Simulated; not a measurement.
# Li3LaBi2, r2SCAN: a self-consistent calculation at fixed positions

Program: an electronic-structure code (development build), plane waves with its own PAW datasets. The cell matches entry 2020120 of the Crystallography Open Database, at 0.990 times its volume per atom.

## Input

Lengths are in Å, energies in eV and positions fractional. Keys for the starting density, mixing and convergence are left out.

```yaml
crystal:
  lattice:
    - [4.684754, 0.0, 0.0]
    - [-2.342377, 4.057121, 0.0]
    - [0.0, 0.0, 7.517032]
  atoms:
    - { symbol: Li, position: [0.3333, 0.6667, 0.646] }
    - { symbol: Li, position: [0.6667, 0.3333, 0.354] }
    - { symbol: Li, position: [0.0, 0.0, 0.5] }
    - { symbol: La, position: [0.0, 0.0, 0.0] }
    - { symbol: Bi, position: [0.3333, 0.6667, 0.25575] }
    - { symbol: Bi, position: [0.6667, 0.3333, 0.74425] }
kpoints:
  mp_grid: { grid: [5, 5, 3], shift: [0.0, 0.0, 0.5] }
magnetization:
  spin_polarized: false
scf:
  occupations: { method: fermi_dirac, width: 0.0525 }
  lower_state_search: "off"
hamiltonian:
  pseudopotentials: { kind: paw }
  xc: r2scan
basis:
  ecutwfc: 500
```

## Result

- Free energy: -31707.4694 eV per cell, -5284.5782 eV per atom (its zero depends on the PAW datasets)
- Energy extrapolated to zero smearing: -31707.4693 eV per cell
- Valence electrons: 50
- k-points at the start of the run: 24
- Spin: not polarised

Electrons near each atom are the smooth valence density's integral over a sphere (radii in Å: Li 1.40, La 1.40, Bi 1.40). The spheres may overlap, only waves up to 11 Å⁻¹ are summed, and the values aren't ionic charges.

| Atom | Electrons |
|---|---|
| Li 1 | 2.74 |
| Li 2 | 2.74 |
| Li 3 | 2.48 |
| La 4 | 8.15 |
| Bi 5 | 13.08 |
| Bi 6 | 13.08 |

Long-wave Fourier components of the smooth valence density, as its integral over the cell times exp(-iG·r), in electrons:

| h k l | d, Å | Re | Im |
|---|---|---|---|
| 0 0 1 | 7.517 | 2.16 | 0.00 |
| 1 0 0 | 4.057 | -4.53 | 0.00 |
| 0 1 0 | 4.057 | -4.53 | 0.00 |
| 1 -1 0 | 4.057 | -4.54 | 0.00 |
| 0 0 2 | 3.759 | -13.2 | 0.00 |
| 1 0 1 | 3.570 | -8.86 | 0.00 |
| 1 0 -1 | 3.570 | 18.3 | 0.00 |
| 0 1 1 | 3.570 | 18.3 | 0.00 |
| 0 1 -1 | 3.570 | -8.86 | 0.00 |
| 1 -1 1 | 3.570 | 18.2 | 0.00 |
| 1 -1 -1 | 3.570 | -8.85 | 0.00 |
| 0 1 2 | 2.757 | 14.8 | 0.00 |
| 0 1 -2 | 2.757 | 10.6 | 0.00 |
| 1 0 2 | 2.757 | 10.6 | 0.00 |

This state isn't known to be the ground state.
